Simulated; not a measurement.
# La2Se6Yb2S, a composed functional +U: a self-consistent calculation at fixed positions

Program: an electronic-structure code (development build), plane waves with its own PAW datasets. The cell is a crystal's, with a point defect. It was generated, and needn't be a real material.

## Input

Lengths are in Å, energies in eV and positions fractional. Keys for the starting density, mixing and convergence are left out.

```yaml
crystal:
  lattice:
    - [4.11028, 0.007486, -0.002553]
    - [2.043073, -6.619527, -0.008667]
    - [0.006244, -0.011211, -10.084119]
  atoms:
    - { symbol: La, position: [0.756424, 0.496826, 0.751318] }
    - { symbol: La, position: [0.254824, 0.515495, 0.257841] }
    - { symbol: Se, position: [0.10195, 0.821492, 0.768805] }
    - { symbol: Se, position: [0.919763, 0.173825, 0.231814] }
    - { symbol: Yb, position: [0.032995, 0.996985, 0.992732], spin: 1.0 }
    - { symbol: Yb, position: [0.042129, 0.990424, 0.508925], spin: 1.0 }
    - { symbol: Se, position: [0.411252, 0.254984, 0.941873] }
    - { symbol: Se, position: [0.668968, 0.691739, 0.435784] }
    - { symbol: Se, position: [0.66967, 0.717128, 0.072058] }
    - { symbol: Se, position: [0.305842, 0.2997, 0.550973] }
    - { symbol: S, position: [0.442085, 0.150362, 0.764931] }
kpoints:
  mp_grid: { grid: [5, 3, 2], shift: [0.0, 0.0, 0.0] }
magnetization:
  spin_polarized: true
scf:
  occupations: { method: fermi_dirac }
  lower_state_search: "off"
hamiltonian:
  pseudopotentials: { kind: paw }
  xc:
    exchange: { pbe: { weight: 1.0, kappa: 1.034, mu: 0.1011 } }
    correlation: { lda: 1.0 }
  hubbard:
    projectors: all-electron-ortho-atomic
    sites: [{ species: Yb, l: f, u_eff: 7.33 }]
basis:
  ecutwfc: 420
```

## Result

- Free energy: -73382.8146 eV per cell, -6671.1650 eV per atom (its zero depends on the PAW datasets)
- Energy extrapolated to zero smearing: -73382.7621 eV per cell
- Valence electrons: 172
- k-points at the start of the run: 16
- Spin: collinear, with every site's spin moment under 0.01 μB

Electrons near each atom are the smooth valence density's integral over a sphere (radii in Å: La 1.40, Se 1.40, Yb 1.40, S 1.32). The spheres may overlap, only waves up to 11 Å⁻¹ are summed, and the values aren't ionic charges.

| Atom | Electrons |
|---|---|
| La 1 | 8.20 |
| La 2 | 8.19 |
| Se 3 | 15.27 |
| Se 4 | 15.10 |
| Yb 5 | 22.39 |
| Yb 6 | 22.15 |
| Se 7 | 15.63 |
| Se 8 | 15.13 |
| Se 9 | 15.10 |
| Se 10 | 15.16 |
| S 11 | 5.86 |

Long-wave Fourier components of the smooth valence density, as its integral over the cell times exp(-iG·r), in electrons:

| h k l | d, Å | Re | Im |
|---|---|---|---|
| 0 0 1 | 10.084 | 3.15 | 5.31 |
| 0 1 0 | 6.623 | 29.3 | -1.78 |
| 0 1 1 | 5.542 | 7.72 | 4.92 |
| 0 1 -1 | 5.530 | 8.07 | -7.36 |
| 0 0 2 | 5.042 | 34.3 | 1.33 |
| 0 1 2 | 4.016 | 25.7 | 0.88 |
| 0 1 -2 | 4.008 | 30.3 | 0.62 |
| 1 0 0 | 3.930 | 27.3 | -7.77 |
| 1 1 0 | 3.922 | 22.4 | -6.12 |
| 1 0 1 | 3.662 | 16.0 | 3.85 |
| 1 0 -1 | 3.661 | -22.2 | 7.63 |
| 1 1 1 | 3.657 | -12.2 | 5.10 |
| 1 1 -1 | 3.653 | 21.3 | 3.27 |
| 0 0 3 | 3.361 | -11.2 | -0.04 |

This state isn't known to be the ground state.
